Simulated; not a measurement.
# Rh3Nb, a composed functional: a self-consistent calculation at fixed positions

Program: an electronic-structure code (development build), plane waves with its own PAW datasets. The cell is a known structure type with other elements put in, at an estimated volume. It was generated, and needn't be a real material.

## Input

Lengths are in Å, energies in eV and positions fractional. Keys for the starting density, mixing and convergence are left out.

```yaml
crystal:
  lattice:
    - [3.903806, 0.0, 0.0]
    - [0.0, 3.903806, 0.0]
    - [0.0, 0.0, 3.903806]
  atoms:
    - { symbol: Rh, position: [0.0, 0.5, 0.5], spin: 1.0 }
    - { symbol: Rh, position: [0.5, 0.0, 0.5], spin: 1.0 }
    - { symbol: Rh, position: [0.5, 0.5, 0.0], spin: 1.0 }
    - { symbol: Nb, position: [0.0, 0.0, 0.0], spin: 1.0 }
kpoints:
  mp_grid: { grid: [3, 3, 3], shift: [0, 0, 0] }
magnetization:
  spin_polarized: true
scf:
  occupations: { method: fermi_dirac }
hamiltonian:
  pseudopotentials: { kind: paw }
  xc:
    exchange: pbe
    correlation: pbe
    exx: { coeff: 0.385, omega: 0.213 }
basis:
  ecutwfc: 420
```

## Result

The hybrid ran on the mesh above. Its free energy and density were then corrected to a 5×5×5 mesh, by adding the change that a PBE run showed between the two meshes.

- Free energy: -23775.4937 eV per cell, -5943.8734 eV per atom (its zero depends on the PAW datasets)
- Valence electrons: 64
- k-points at the start of the run: 4
- Spin: collinear
- Total spin moment of the cell: about 0.3 μB

Electrons near each atom are the smooth valence density's integral over a sphere (radii in Å: Rh 1.40, Nb 1.40). The spheres may overlap, only waves up to 11 Å⁻¹ are summed, and the values aren't ionic charges. The spin moments are the program's own, from other spheres that don't overlap.

| Atom | Electrons | Spin moment, μB |
|---|---|---|
| Rh 1 | 16.47 | 0.20 |
| Rh 2 | 16.47 | 0.20 |
| Rh 3 | 16.47 | 0.20 |
| Nb 4 | 11.21 | -0.12 |

Long-wave Fourier components of the smooth valence density, as its integral over the cell times exp(-iG·r), in electrons:

| h k l | d, Å | Re | Im |
|---|---|---|---|
| 0 0 1 | 3.904 | -4.35 | 0.00 |
| 0 1 0 | 3.904 | -4.35 | 0.00 |
| 1 0 0 | 3.904 | -4.35 | 0.00 |
| 0 1 1 | 2.760 | -3.93 | 0.00 |
| 0 1 -1 | 2.760 | -3.93 | 0.00 |
| 1 0 1 | 2.760 | -3.93 | 0.00 |
| 1 0 -1 | 2.760 | -3.93 | 0.00 |
| 1 1 0 | 2.760 | -3.93 | 0.00 |
| 1 -1 0 | 2.760 | -3.93 | 0.00 |
| 1 1 1 | 2.254 | 28.0 | 0.00 |
| 1 1 -1 | 2.254 | 28.0 | 0.00 |
| 1 -1 1 | 2.254 | 28.0 | 0.00 |
| 1 -1 -1 | 2.254 | 28.0 | 0.00 |
| 0 0 2 | 1.952 | 22.6 | 0.00 |

This state isn't known to be the ground state.
